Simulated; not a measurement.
# SmO6C3H3, a composed functional: a self-consistent calculation at fixed positions

Program: an electronic-structure code (development build), plane waves with its own PAW datasets. The cell is a slab in vacuum. It was generated, and needn't be a real material.

## Input

Lengths are in Å, energies in eV and positions fractional. Keys for the starting density, mixing and convergence are left out.

```yaml
crystal:
  lattice:
    - [6.080975, 0.0, 0.0]
    - [-1.736575, 8.019025, 0.0]
    - [0.0, 0.0, 11.65126]
  atoms:
    - { symbol: Sm, position: [0.776422, 0.638555, 0.215523] }
    - { symbol: O, position: [0.89405, 0.439428, 0.102687] }
    - { symbol: O, position: [0.404453, 0.688434, 0.19112] }
    - { symbol: O, position: [0.252415, 0.157706, 0.141984] }
    - { symbol: O, position: [0.820561, 0.956484, 0.184442] }
    - { symbol: O, position: [0.134131, 0.800513, 0.124012] }
    - { symbol: O, position: [0.735101, 0.729594, 0.00919] }
    - { symbol: C, position: [0.992722, 0.450008, 0.006111] }
    - { symbol: C, position: [0.329146, 0.790459, 0.132153] }
    - { symbol: C, position: [0.386263, 0.293507, 0.149501] }
    - { symbol: H, position: [0.802406, 0.204683, 0.193518] }
    - { symbol: H, position: [0.432519, 0.873982, 0.077739] }
    - { symbol: H, position: [0.41721, 0.373553, 0.070098] }
kpoints:
  mp_grid: { grid: [3, 3, 1], shift: [0.5, 0.0, 0.0] }
magnetization:
  spin_polarized: false
scf:
  occupations: { method: gaussian, width: 0.2189 }
  lower_state_search: "off"
hamiltonian:
  pseudopotentials: { kind: paw }
  xc: { exchange: rpw86, correlation: lda }
basis:
  ecutwfc: 420
```

## Result

- Free energy: -12676.9057 eV per cell, -975.1466 eV per atom (its zero depends on the PAW datasets)
- Energy extrapolated to zero smearing: -12676.6860 eV per cell
- Valence electrons: 67
- k-points at the start of the run: 5
- Spin: not polarised

Electrons near each atom are the smooth valence density's integral over a sphere (radii in Å: Sm 1.40, O 0.95, C 1.06, H 0.66). The spheres may overlap, only waves up to 11 Å⁻¹ are summed, and the values aren't ionic charges.

| Atom | Electrons |
|---|---|
| Sm 1 | 13.53 |
| O 2 | 5.85 |
| O 3 | 6.00 |
| O 4 | 5.78 |
| O 5 | 5.24 |
| O 6 | 6.02 |
| O 7 | 5.26 |
| C 8 | 3.98 |
| C 9 | 5.90 |
| C 10 | 4.54 |
| H 11 | 0.44 |
| H 12 | 0.96 |
| H 13 | 0.81 |

Long-wave Fourier components of the smooth valence density, as its integral over the cell times exp(-iG·r), in electrons:

| h k l | d, Å | Re | Im |
|---|---|---|---|
| 0 0 1 | 11.651 | 37.2 | -45.9 |
| 0 1 0 | 8.019 | -9.58 | 20.2 |
| 0 1 1 | 6.606 | 9.20 | 13.5 |
| 0 1 -1 | 6.606 | -19.7 | 4.19 |
| 1 0 0 | 5.943 | 5.30 | 9.05 |
| 0 0 2 | 5.826 | -11.5 | -38.9 |
| 1 -1 0 | 5.347 | 8.66 | -8.82 |
| 1 0 1 | 5.294 | 10.2 | 0.63 |
| 1 0 -1 | 5.294 | -0.67 | 3.58 |
| 1 -1 1 | 4.859 | -5.51 | -12.2 |
| 1 -1 -1 | 4.859 | 8.38 | 3.21 |
| 0 1 2 | 4.713 | 6.90 | -5.60 |
| 0 1 -2 | 4.713 | -7.97 | -7.86 |
| 1 1 0 | 4.354 | -12.7 | -9.98 |

This state isn't known to be the ground state.
